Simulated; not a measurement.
# Cr2Se2, PBE +U: a self-consistent calculation at fixed positions

Program: an electronic-structure code (development build), plane waves with its own PAW datasets. The cell is a known structure type with other elements put in, at an estimated volume. It was generated, and needn't be a real material.

## Input

Lengths are in Å, energies in eV and positions fractional. Keys for the starting density, mixing and convergence are left out.

```yaml
crystal:
  lattice:
    - [2.69807843, 2.69807843, 5.39615685]
    - [-2.69807843, 2.69807843, 0.0]
    - [2.69807843, 2.69807843, 0.0]
  atoms:
    - { symbol: Cr, position: [0.0, 0.0, 0.0] }
    - { symbol: Cr, position: [0.5, 0.5, 0.0] }
    - { symbol: Se, position: [0.0, 0.5, 0.5] }
    - { symbol: Se, position: [0.5, 0.0, 0.5] }
kpoints:
  mp_grid: { grid: [4, 5, 6], shift: [0.0, 0.5, 0.0] }
magnetization:
  spin_polarized: false
scf:
  occupations: { method: fermi_dirac, width: 0.0434 }
hamiltonian:
  pseudopotentials: { kind: paw }
  xc: pbe
  hubbard:
    projectors: all-electron-ortho-atomic
    sites: [{ species: Cr, l: d, u: 5.84, j: 0.58 }]
basis:
  ecutwfc: 420
```

## Result

- Free energy: -17684.6386 eV per cell, -4421.1597 eV per atom (its zero depends on the PAW datasets)
- Energy extrapolated to zero smearing: -17684.6386 eV per cell
- Valence electrons: 60
- k-points at the start of the run: 42
- Spin: not polarised

Electrons near each atom are the smooth valence density's integral over a sphere (radii in Å: Cr 1.40, Se 1.40). The spheres may overlap, only waves up to 11 Å⁻¹ are summed, and the values aren't ionic charges.

| Atom | Electrons |
|---|---|
| Cr 1 | 12.91 |
| Cr 2 | 12.91 |
| Se 3 | 15.21 |
| Se 4 | 15.21 |

Eigenvalues of the Hubbard occupation matrices (for one spin):

- Cr 1 3d: 0.04 0.17 0.17 0.99 0.99
- Cr 2 3d: 0.04 0.17 0.17 0.99 0.99

Long-wave Fourier components of the smooth valence density, as the integral over the cell of the density times exp(-iG·r), in electrons:

| h k l | d, Å | Re | Im |
|---|---|---|---|
| 1 1 0 | 3.115 | -3.33 | 0.00 |
| 1 -1 0 | 3.115 | -3.33 | 0.00 |
| 0 0 1 | 3.115 | -3.31 | 0.00 |
| 2 0 1 | 3.115 | -3.33 | 0.00 |
| 1 1 1 | 2.698 | 37.5 | 0.00 |
| 1 -1 1 | 2.698 | 37.5 | 0.00 |
| 2 0 0 | 2.698 | 37.5 | 0.00 |
| 0 2 0 | 1.908 | 27.3 | 0.00 |
| 2 0 2 | 1.908 | 27.7 | 0.00 |
| 1 -1 -1 | 1.908 | 27.7 | 0.00 |
| 3 1 1 | 1.908 | 27.3 | 0.00 |
| 3 -1 1 | 1.908 | 27.3 | 0.00 |
| 1 1 -1 | 1.908 | 27.7 | 0.00 |
| 0 2 1 | 1.627 | -1.89 | 0.00 |

This state isn't known to be the ground state. Spin polarisation was switched off, and a magnetic state may lie much lower.
